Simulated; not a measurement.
# S6PdZn, PBEsol with spin-orbit coupling: a self-consistent calculation at fixed positions

Program: an electronic-structure code (development build), plane waves with its own PAW datasets. The cell is a known structure type with other elements put in, at an estimated volume. It was generated, and needn't be a real material.

## Input

Lengths are in Å, energies in eV and positions fractional. Keys for the starting density, mixing and convergence are left out.

```yaml
crystal:
  lattice:
    - [2.952068, 5.113125, 0.0]
    - [-2.952068, 5.113125, 0.0]
    - [0.0, -3.40875, 5.442933]
  atoms:
    - { symbol: S, position: [0.244, 0.624, 0.775] }
    - { symbol: S, position: [0.907, 0.244, 0.775] }
    - { symbol: S, position: [0.624, 0.907, 0.775] }
    - { symbol: S, position: [0.756, 0.376, 0.225] }
    - { symbol: S, position: [0.093, 0.756, 0.225] }
    - { symbol: S, position: [0.376, 0.093, 0.225] }
    - { symbol: Pd, position: [0.0, 0.0, 0.0], spin: 1, spin_axis: [0.0, -0.53077, 0.84751] }
    - { symbol: Zn, position: [0.5, 0.5, 0.5] }
kpoints:
  mp_grid: { grid: [4, 4, 4], shift: [0.0, 0.0, 0.5] }
magnetization:
  noncollinear: true
  spin_orbit: true
scf:
  occupations: { method: fermi_dirac, width: 0.0767 }
hamiltonian:
  pseudopotentials: { kind: paw_fr }
  xc: pbesol
basis:
  ecutwfc: 420
```

## Result

- Free energy: -15494.1396 eV per cell, -1936.7674 eV per atom (its zero depends on the PAW datasets)
- Energy extrapolated to zero smearing: -15494.0476 eV per cell
- Valence electrons: 66
- k-points at the start of the run: 32
- Spin: spinor wavefunctions, with every site's spin moment under 0.01 μB

Electrons near each atom are the smooth valence density's integral over a sphere (radii in Å: S 1.32, Pd 1.40, Zn 1.40). The spheres may overlap, only waves up to 11 Å⁻¹ are summed, and the values aren't ionic charges.

| Atom | Electrons |
|---|---|
| S 1 | 5.16 |
| S 2 | 5.16 |
| S 3 | 5.16 |
| S 4 | 5.16 |
| S 5 | 5.16 |
| S 6 | 5.16 |
| Pd 7 | 18.35 |
| Zn 8 | 11.34 |

Long-wave Fourier components of the smooth valence density, as its integral over the cell times exp(-iG·r), in electrons:

| h k l | d, Å | Re | Im |
|---|---|---|---|
| 0 0 1 | 5.443 | 9.28 | 0.00 |
| 0 1 0 | 4.880 | 6.10 | 0.00 |
| 1 0 0 | 4.880 | 6.10 | 0.00 |
| 1 1 -1 | 4.880 | 6.10 | 0.00 |
| 0 1 -1 | 4.333 | 26.1 | 0.00 |
| 1 0 -1 | 4.333 | 26.1 | 0.00 |
| 1 1 0 | 4.333 | 26.1 | 0.00 |
| 0 1 1 | 3.190 | 19.4 | 0.00 |
| 1 0 1 | 3.190 | 19.4 | 0.00 |
| 1 1 -2 | 3.190 | 19.4 | 0.00 |
| 1 -1 0 | 2.952 | 12.6 | 0.00 |
| 1 2 -1 | 2.952 | 12.6 | 0.00 |
| 2 1 -1 | 2.952 | 12.6 | 0.00 |
| 0 1 -2 | 2.752 | 2.41 | 0.00 |

This state isn't known to be the ground state.
